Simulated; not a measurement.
# O4F4Sb4, PBE: a self-consistent calculation at fixed positions

Program: an electronic-structure code (development build), plane waves with its own PAW datasets. The cell is strained, with displaced atoms. It was generated, and needn't be a real material.

## Input

Lengths are in Å, energies in eV and positions fractional. Keys for the starting density, mixing and convergence are left out.

```yaml
crystal:
  lattice:
    - [8.921183, -0.009907, -0.082808]
    - [-0.004577, 4.151243, -0.007575]
    - [-0.051171, -0.010133, 5.368982]
  atoms:
    - { symbol: O, position: [0.055968, 0.752613, 0.102492] }
    - { symbol: O, position: [0.44892, 0.234904, 0.589042] }
    - { symbol: O, position: [0.556362, 0.752566, 0.421131] }
    - { symbol: O, position: [0.949822, 0.236305, 0.903135] }
    - { symbol: F, position: [0.261849, 0.239697, 0.027946] }
    - { symbol: F, position: [0.236378, 0.728169, 0.547498] }
    - { symbol: F, position: [0.784962, 0.222772, 0.450345] }
    - { symbol: F, position: [0.742046, 0.769935, 0.95124] }
    - { symbol: Sb, position: [0.06874, 0.280219, 0.188076] }
    - { symbol: Sb, position: [0.420632, 0.792262, 0.708906] }
    - { symbol: Sb, position: [0.563867, 0.26688, 0.248364] }
    - { symbol: Sb, position: [0.933241, 0.730279, 0.782251] }
kpoints:
  mp_grid: { grid: [2, 4, 4], shift: [0.0, 0.5, 0.5] }
magnetization:
  spin_polarized: false
scf:
  occupations: { method: fermi_dirac }
  lower_state_search: "off"
hamiltonian:
  pseudopotentials: { kind: paw }
  xc: pbe
basis:
  ecutwfc: 420
```

## Result

- Free energy: -31439.9010 eV per cell, -2619.9917 eV per atom (its zero depends on the PAW datasets)
- Energy extrapolated to zero smearing: -31439.9010 eV per cell
- Valence electrons: 112
- k-points at the start of the run: 16
- Spin: not polarised

Electrons near each atom are the smooth valence density's integral over a sphere (radii in Å: O 0.95, F 0.96, Sb 1.40). The spheres may overlap, only waves up to 11 Å⁻¹ are summed, and the values aren't ionic charges.

| Atom | Electrons |
|---|---|
| O 1 | 5.78 |
| O 2 | 5.73 |
| O 3 | 5.68 |
| O 4 | 5.83 |
| F 5 | 6.73 |
| F 6 | 6.76 |
| F 7 | 6.63 |
| F 8 | 6.72 |
| Sb 9 | 13.65 |
| Sb 10 | 13.56 |
| Sb 11 | 12.82 |
| Sb 12 | 13.24 |

Long-wave Fourier components of the smooth valence density, as its integral over the cell times exp(-iG·r), in electrons:

| h k l | d, Å | Re | Im |
|---|---|---|---|
| 1 0 0 | 8.920 | 1.60 | -1.49 |
| 0 0 1 | 5.368 | 3.54 | 1.15 |
| 1 0 -1 | 4.638 | 21.4 | -0.44 |
| 1 0 1 | 4.562 | 23.7 | 0.69 |
| 2 0 0 | 4.460 | 20.9 | 2.51 |
| 0 1 0 | 4.151 | 0.83 | -0.17 |
| 1 -1 0 | 3.767 | -4.28 | 0.69 |
| 1 1 0 | 3.760 | -4.14 | 0.89 |
| 2 0 -1 | 3.463 | 35.4 | -2.85 |
| 2 0 1 | 3.399 | -32.2 | -5.90 |
| 0 1 -1 | 3.290 | 30.8 | -8.24 |
| 0 1 1 | 3.278 | -32.2 | -0.62 |
| 1 1 -1 | 3.096 | -20.6 | 3.72 |
| 1 -1 -1 | 3.090 | 18.2 | 0.02 |

This state isn't known to be the ground state.
